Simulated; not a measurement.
# Sc2O4Cu2, r2SCAN: a self-consistent calculation at fixed positions

Program: an electronic-structure code (development build), plane waves with its own PAW datasets. The cell matches entry 1539824 of the Crystallography Open Database, at 1.005 times its volume per atom.

## Input

Lengths are in Å, energies in eV and positions fractional. Keys for the starting density, mixing and convergence are left out.

```yaml
crystal:
  lattice:
    - [0.0, 1.85952014, 11.41143939]
    - [-1.61040018, -0.92977009, 11.41143939]
    - [1.61040018, -0.92977009, 11.41143939]
  atoms:
    - { symbol: Sc, position: [0.25, 0.25, 0.25] }
    - { symbol: Sc, position: [0.75, 0.75, 0.75] }
    - { symbol: O, position: [0.0526, 0.0526, 0.0526] }
    - { symbol: O, position: [0.5526, 0.5526, 0.5526] }
    - { symbol: O, position: [0.4474, 0.4474, 0.4474] }
    - { symbol: O, position: [0.9474, 0.9474, 0.9474] }
    - { symbol: Cu, position: [0.0, 0.0, 0.0] }
    - { symbol: Cu, position: [0.5, 0.5, 0.5] }
kpoints:
  mp_grid: { grid: [6, 6, 6], shift: [0.0, 0.0, 0.0] }
magnetization:
  spin_polarized: false
scf:
  occupations: { method: fermi_dirac }
hamiltonian:
  pseudopotentials: { kind: paw }
  xc: r2scan
basis:
  ecutwfc: 500
```

## Result

- Free energy: -19828.3088 eV per cell, -2478.5386 eV per atom (its zero depends on the PAW datasets)
- Energy extrapolated to zero smearing: -19828.3088 eV per cell
- Valence electrons: 84
- k-points at the start of the run: 32
- Spin: not polarised

Electrons near each atom are the smooth valence density's integral over a sphere (radii in Å: Sc 1.40, O 0.95, Cu 1.40). The spheres may overlap, only waves up to 11 Å⁻¹ are summed, and the values aren't ionic charges.

| Atom | Electrons |
|---|---|
| Sc 1 | 9.82 |
| Sc 2 | 9.82 |
| O 3 | 5.81 |
| O 4 | 5.81 |
| O 5 | 5.81 |
| O 6 | 5.81 |
| Cu 7 | 19.19 |
| Cu 8 | 19.19 |

Long-wave Fourier components of the smooth valence density, as its integral over the cell times exp(-iG·r), in electrons:

| h k l | d, Å | Re | Im |
|---|---|---|---|
| 2 2 2 | 5.706 | 7.86 | 0.00 |
| 4 4 4 | 2.853 | 28.8 | 0.00 |
| 1 0 1 | 2.753 | 29.8 | 0.00 |
| 1 1 0 | 2.753 | 29.8 | 0.00 |
| 0 1 1 | 2.753 | 29.8 | 0.00 |
| 1 1 2 | 2.652 | 42.6 | 0.00 |
| 1 2 1 | 2.652 | 42.6 | 0.00 |
| 2 1 1 | 2.652 | 42.6 | 0.00 |
| 3 2 3 | 2.337 | 22.4 | 0.00 |
| 3 3 2 | 2.337 | 22.4 | 0.00 |
| 2 3 3 | 2.337 | 22.4 | 0.00 |
| 3 3 4 | 2.162 | 1.80 | 0.00 |
| 3 4 3 | 2.162 | 1.80 | 0.00 |
| 4 3 3 | 2.162 | 1.80 | 0.00 |

This state isn't known to be the ground state.
